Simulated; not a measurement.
# K2As2B2, a composed functional: a self-consistent calculation at fixed positions

Program: an electronic-structure code (development build), plane waves with its own PAW datasets. The cell is a known structure type with other elements put in, at an estimated volume. It was generated, and needn't be a real material.

## Input

Lengths are in Å, energies in eV and positions fractional. Keys for the starting density, mixing and convergence are left out.

```yaml
crystal:
  lattice:
    - [3.760384, 0.0, 0.0]
    - [-1.880192, 3.256592, 0.0]
    - [0.0, 0.0, 11.771819]
  atoms:
    - { symbol: K, position: [0.3333, 0.6667, 0.0] }
    - { symbol: K, position: [0.6666, 0.3333, 0.5] }
    - { symbol: As, position: [0.3333, 0.6667, 0.6709] }
    - { symbol: As, position: [0.6666, 0.3333, 0.1709] }
    - { symbol: B, position: [0.0, 0.0, 0.2742] }
    - { symbol: B, position: [0.0, 0.0, 0.7742] }
kpoints:
  mp_grid: { grid: [6, 6, 2], shift: [0.0, 0.0, 0.0] }
magnetization:
  spin_polarized: false
scf:
  occupations: { method: fermi_dirac }
  lower_state_search: "off"
hamiltonian:
  pseudopotentials: { kind: paw }
  xc:
    exchange: { pbe: { weight: 1.0, kappa: 1.07, mu: 0.18 } }
    correlation: pbe
basis:
  ecutwfc: 420
```

## Result

- Free energy: -13040.0004 eV per cell, -2173.3334 eV per atom (its zero depends on the PAW datasets)
- Energy extrapolated to zero smearing: -13039.9230 eV per cell
- Valence electrons: 54
- k-points at the start of the run: 26
- Spin: not polarised

Electrons near each atom are the smooth valence density's integral over a sphere (radii in Å: K 1.40, As 1.40, B 1.15). The spheres may overlap, only waves up to 11 Å⁻¹ are summed, and the values aren't ionic charges.

| Atom | Electrons |
|---|---|
| K 1 | 7.92 |
| K 2 | 7.92 |
| As 3 | 13.91 |
| As 4 | 13.91 |
| B 5 | 2.16 |
| B 6 | 2.16 |

Long-wave Fourier components of the smooth valence density, as its integral over the cell times exp(-iG·r), in electrons:

| h k l | d, Å | Re | Im |
|---|---|---|---|
| 0 0 2 | 5.886 | -4.47 | -20.9 |
| 0 1 0 | 3.257 | -13.1 | 0.00 |
| 1 0 0 | 3.257 | -13.1 | 0.00 |
| 1 -1 0 | 3.257 | -13.1 | 0.00 |
| 0 1 1 | 3.139 | -15.7 | 0.55 |
| 0 1 -1 | 3.139 | 15.7 | 0.55 |
| 1 0 1 | 3.139 | 15.7 | -0.54 |
| 1 0 -1 | 3.139 | -15.7 | -0.55 |
| 1 -1 1 | 3.139 | -15.7 | 0.54 |
| 1 -1 -1 | 3.139 | 15.7 | 0.55 |
| 0 0 4 | 2.943 | 3.51 | 16.4 |
| 0 1 2 | 2.849 | -1.69 | 8.84 |
| 0 1 -2 | 2.849 | -1.69 | -8.84 |
| 1 0 2 | 2.849 | -1.69 | 8.85 |

This state isn't known to be the ground state.
